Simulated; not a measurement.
# Nb2Ca2O4, RPBE: a self-consistent calculation at fixed positions

Program: an electronic-structure code (development build), plane waves with its own PAW datasets. The cell is a known structure type with other elements put in, then strained and with its atoms displaced. It was generated, and needn't be a real material.

## Input

Lengths are in Å, energies in eV and positions fractional. Keys for the starting density, mixing and convergence are left out.

```yaml
crystal:
  lattice:
    - [0.085222, 4.621198, -0.097381]
    - [4.471588, 0.085222, -0.076917]
    - [2.360522, 2.457175, -4.819451]
  atoms:
    - { symbol: Nb, position: [0.990077, 0.116573, 0.966977] }
    - { symbol: Nb, position: [0.792849, 0.3062, 0.456191] }
    - { symbol: Ca, position: [0.560107, 0.529891, 0.027104] }
    - { symbol: Ca, position: [0.233879, 0.714462, 0.462058] }
    - { symbol: O, position: [0.221425, 0.23922, 0.542015] }
    - { symbol: O, position: [0.012955, 0.494428, 0.035058] }
    - { symbol: O, position: [0.501463, 0.061766, 0.982774] }
    - { symbol: O, position: [0.71897, 0.693075, 0.553897] }
kpoints:
  mp_grid: { grid: [5, 5, 4], shift: [0.5, 0.5, 0.0] }
magnetization:
  spin_polarized: false
scf:
  occupations: { method: fermi_dirac }
  lower_state_search: "off"
hamiltonian:
  pseudopotentials: { kind: paw }
  xc: rpbe
basis:
  ecutwfc: 420
```

## Result

- Free energy: -15039.1071 eV per cell, -1879.8884 eV per atom (its zero depends on the PAW datasets)
- Energy extrapolated to zero smearing: -15039.0283 eV per cell
- Valence electrons: 70
- k-points at the start of the run: 51
- Spin: not polarised

Electrons near each atom are the smooth valence density's integral over a sphere (radii in Å: Nb 1.40, Ca 1.40, O 0.95). The spheres may overlap, only waves up to 11 Å⁻¹ are summed, and the values aren't ionic charges.

| Atom | Electrons |
|---|---|
| Nb 1 | 11.77 |
| Nb 2 | 11.65 |
| Ca 3 | 9.09 |
| Ca 4 | 9.21 |
| O 5 | 5.78 |
| O 6 | 5.86 |
| O 7 | 5.70 |
| O 8 | 5.70 |

Long-wave Fourier components of the smooth valence density, as its integral over the cell times exp(-iG·r), in electrons:

| h k l | d, Å | Re | Im |
|---|---|---|---|
| 0 0 1 | 4.727 | 0.60 | -1.21 |
| 1 0 1 | 4.218 | -0.31 | 1.90 |
| 0 1 1 | 4.092 | 5.99 | -0.14 |
| 1 0 0 | 4.081 | 5.22 | 4.35 |
| 0 1 0 | 3.988 | -6.86 | -8.29 |
| 1 1 1 | 3.270 | -0.60 | -4.66 |
| 1 -1 0 | 3.153 | -2.01 | 2.70 |
| 1 1 2 | 2.760 | 3.01 | 2.11 |
| 1 0 2 | 2.655 | 2.58 | 4.35 |
| 1 -1 1 | 2.630 | 3.17 | 7.79 |
| 1 1 0 | 2.623 | 3.02 | -9.58 |
| 1 -1 -1 | 2.617 | 4.56 | -3.45 |
| 0 1 2 | 2.617 | -1.07 | -0.06 |
| 1 0 -1 | 2.553 | -1.28 | 1.53 |

This state isn't known to be the ground state.
